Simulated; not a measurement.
# S6Cu4Ti2, PBE: a self-consistent calculation at fixed positions

Program: an electronic-structure code (development build), plane waves with its own PAW datasets. The cell is a known structure type with other elements put in, then strained and with its atoms displaced. It was generated, and needn't be a real material.

## Input

Lengths are in Å, energies in eV and positions fractional. Keys for the starting density, mixing and convergence are left out.

```yaml
crystal:
  lattice:
    - [-0.003436, 3.559527, -0.07136]
    - [8.735982, -1.788302, -0.116042]
    - [0.752306, 0.125904, -6.451751]
  atoms:
    - { symbol: S, position: [0.413006, 0.839828, 0.869649] }
    - { symbol: S, position: [0.554754, 0.158604, 0.118085] }
    - { symbol: S, position: [0.107871, 0.170614, 0.676474] }
    - { symbol: S, position: [0.914409, 0.822497, 0.345081] }
    - { symbol: Cu, position: [0.972734, 0.93275, 0.655164] }
    - { symbol: Cu, position: [0.064078, 0.105416, 0.350079] }
    - { symbol: Cu, position: [0.252245, 0.577406, 0.931323] }
    - { symbol: Cu, position: [0.680021, 0.430592, 0.068035] }
    - { symbol: Ti, position: [0.327173, 0.713956, 0.536128] }
    - { symbol: Ti, position: [0.623728, 0.299023, 0.431942] }
    - { symbol: S, position: [0.28829, 0.493061, 0.289425] }
    - { symbol: S, position: [0.759861, 0.492133, 0.68673] }
kpoints:
  mp_grid: { grid: [5, 2, 3], shift: [0.5, 0.0, 0.0] }
magnetization:
  spin_polarized: false
scf:
  occupations: { method: fermi_dirac }
  lower_state_search: "off"
hamiltonian:
  pseudopotentials: { kind: paw }
  xc: pbe
basis:
  ecutwfc: 420
```

## Result

- Free energy: -36919.5310 eV per cell, -3076.6276 eV per atom (its zero depends on the PAW datasets)
- Energy extrapolated to zero smearing: -36919.5165 eV per cell
- Valence electrons: 136
- k-points at the start of the run: 16
- Spin: not polarised

Electrons near each atom are the smooth valence density's integral over a sphere (radii in Å: S 1.32, Cu 1.40, Ti 1.40). The spheres may overlap, only waves up to 11 Å⁻¹ are summed, and the values aren't ionic charges.

| Atom | Electrons |
|---|---|
| S 1 | 5.35 |
| S 2 | 5.37 |
| S 3 | 5.51 |
| S 4 | 5.50 |
| Cu 5 | 19.11 |
| Cu 6 | 19.02 |
| Cu 7 | 18.82 |
| Cu 8 | 19.00 |
| Ti 9 | 11.04 |
| Ti 10 | 11.11 |
| S 11 | 5.53 |
| S 12 | 5.37 |

Long-wave Fourier components of the smooth valence density, as its integral over the cell times exp(-iG·r), in electrons:

| h k l | d, Å | Re | Im |
|---|---|---|---|
| 0 1 0 | 8.658 | -7.46 | -3.08 |
| 0 0 1 | 6.434 | -8.90 | -1.17 |
| 0 1 1 | 5.529 | -61.3 | 5.12 |
| 0 1 -1 | 4.863 | -10.4 | -1.80 |
| 0 2 0 | 4.329 | 19.1 | -2.89 |
| 0 2 1 | 3.836 | 12.3 | 6.11 |
| 1 -1 0 | 3.489 | 14.0 | -4.74 |
| 1 0 0 | 3.480 | 12.0 | -7.26 |
| 0 2 -1 | 3.389 | 28.0 | -5.68 |
| 0 0 2 | 3.217 | 13.9 | 2.47 |
| 0 1 2 | 3.156 | -21.9 | 1.77 |
| 1 0 1 | 3.149 | -11.8 | 7.61 |
| 1 -1 1 | 3.083 | -28.2 | -3.29 |
| 1 -1 -1 | 3.052 | -11.1 | 3.48 |

This state isn't known to be the ground state.
